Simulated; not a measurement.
# Gd3Sn2S10, r2SCAN: a self-consistent calculation at fixed positions

Program: an electronic-structure code (development build), plane waves with its own PAW datasets. The cell is a crystal's, with a point defect. It was generated, and needn't be a real material.

## Input

Lengths are in Å, energies in eV and positions fractional. Keys for the starting density, mixing and convergence are left out.

```yaml
crystal:
  lattice:
    - [7.828571, -0.020334, 0.034568]
    - [-0.029688, 11.512799, 0.03532]
    - [0.017084, 0.011956, 3.918029]
  atoms:
    - { symbol: Gd, position: [0.439462, 0.187218, 0.550481], spin: 7.0 }
    - { symbol: Gd, position: [0.517052, 0.838015, 0.511687], spin: 7.0 }
    - { symbol: Gd, position: [0.014512, 0.665203, 0.527779], spin: 7.0 }
    - { symbol: Sn, position: [0.987656, 0.008047, 0.975415] }
    - { symbol: Sn, position: [0.495798, 0.502804, 0.989212] }
    - { symbol: S, position: [0.869538, 0.096688, 0.526773] }
    - { symbol: S, position: [0.186565, 0.912615, 0.467796] }
    - { symbol: S, position: [0.313425, 0.395374, 0.492577] }
    - { symbol: S, position: [0.665697, 0.58193, 0.581395] }
    - { symbol: S, position: [0.197269, 0.17393, 0.039582] }
    - { symbol: S, position: [0.836992, 0.787471, 0.025096] }
    - { symbol: S, position: [0.663273, 0.304575, 0.008101] }
    - { symbol: S, position: [0.306014, 0.688282, 0.965027] }
    - { symbol: S, position: [0.509213, 0.999988, 0.02349] }
    - { symbol: S, position: [0.987693, 0.471389, 0.039598] }
kpoints:
  mp_grid: { grid: [3, 2, 5], shift: [0.5, 0.5, 0.0] }
magnetization:
  spin_polarized: true
scf:
  occupations: { method: fermi_dirac }
hamiltonian:
  pseudopotentials: { kind: paw }
  xc: r2scan
basis:
  ecutwfc: 500
```

## Result

- Free energy: -49189.1274 eV per cell, -3279.2752 eV per atom (its zero depends on the PAW datasets)
- Energy extrapolated to zero smearing: -49189.0142 eV per cell
- Valence electrons: 142
- k-points at the start of the run: 15
- Spin: collinear
- Total spin moment of the cell: about 18.4 μB

Electrons near each atom are the smooth valence density's integral over a sphere (radii in Å: Gd 1.40, Sn 1.40, S 1.32). The spheres may overlap, only waves up to 11 Å⁻¹ are summed, and the values aren't ionic charges. The spin moments are the program's own, from other spheres that don't overlap.

| Atom | Electrons | Spin moment, μB |
|---|---|---|
| Gd 1 | 15.66 | 6.93 |
| Gd 2 | 15.58 | 6.95 |
| Gd 3 | 15.55 | 6.98 |
| Sn 4 | 12.26 | 0.00 |
| Sn 5 | 12.20 | 0.00 |
| S 6 | 5.40 | -0.05 |
| S 7 | 5.30 | -0.10 |
| S 8 | 5.24 | -0.23 |
| S 9 | 5.44 | -0.06 |
| S 10 | 5.31 | -0.31 |
| S 11 | 5.33 | -0.08 |
| S 12 | 5.16 | -0.32 |
| S 13 | 5.32 | -0.08 |
| S 14 | 5.36 | -0.22 |
| S 15 | 4.97 | -0.88 |

Long-wave Fourier components of the smooth valence density, as its integral over the cell times exp(-iG·r), in electrons:

| h k l | d, Å | Re | Im |
|---|---|---|---|
| 0 1 0 | 11.512 | 6.88 | 11.4 |
| 1 0 0 | 7.828 | -14.1 | -6.66 |
| 1 -1 0 | 6.489 | 9.53 | -14.1 |
| 1 1 0 | 6.458 | -1.99 | 11.2 |
| 0 2 0 | 5.756 | 1.33 | -11.8 |
| 1 -2 0 | 4.649 | 11.0 | 19.6 |
| 1 2 0 | 4.626 | 5.45 | -11.7 |
| 0 0 1 | 3.918 | -9.83 | 8.45 |
| 2 0 0 | 3.914 | 43.8 | 6.54 |
| 0 3 0 | 3.837 | -10.1 | 1.96 |
| 0 1 1 | 3.716 | -5.51 | -9.92 |
| 2 -1 0 | 3.712 | -3.68 | -6.35 |
| 0 1 -1 | 3.702 | -4.48 | -9.27 |
| 2 1 0 | 3.700 | 12.7 | 14.9 |

This state isn't known to be the ground state.
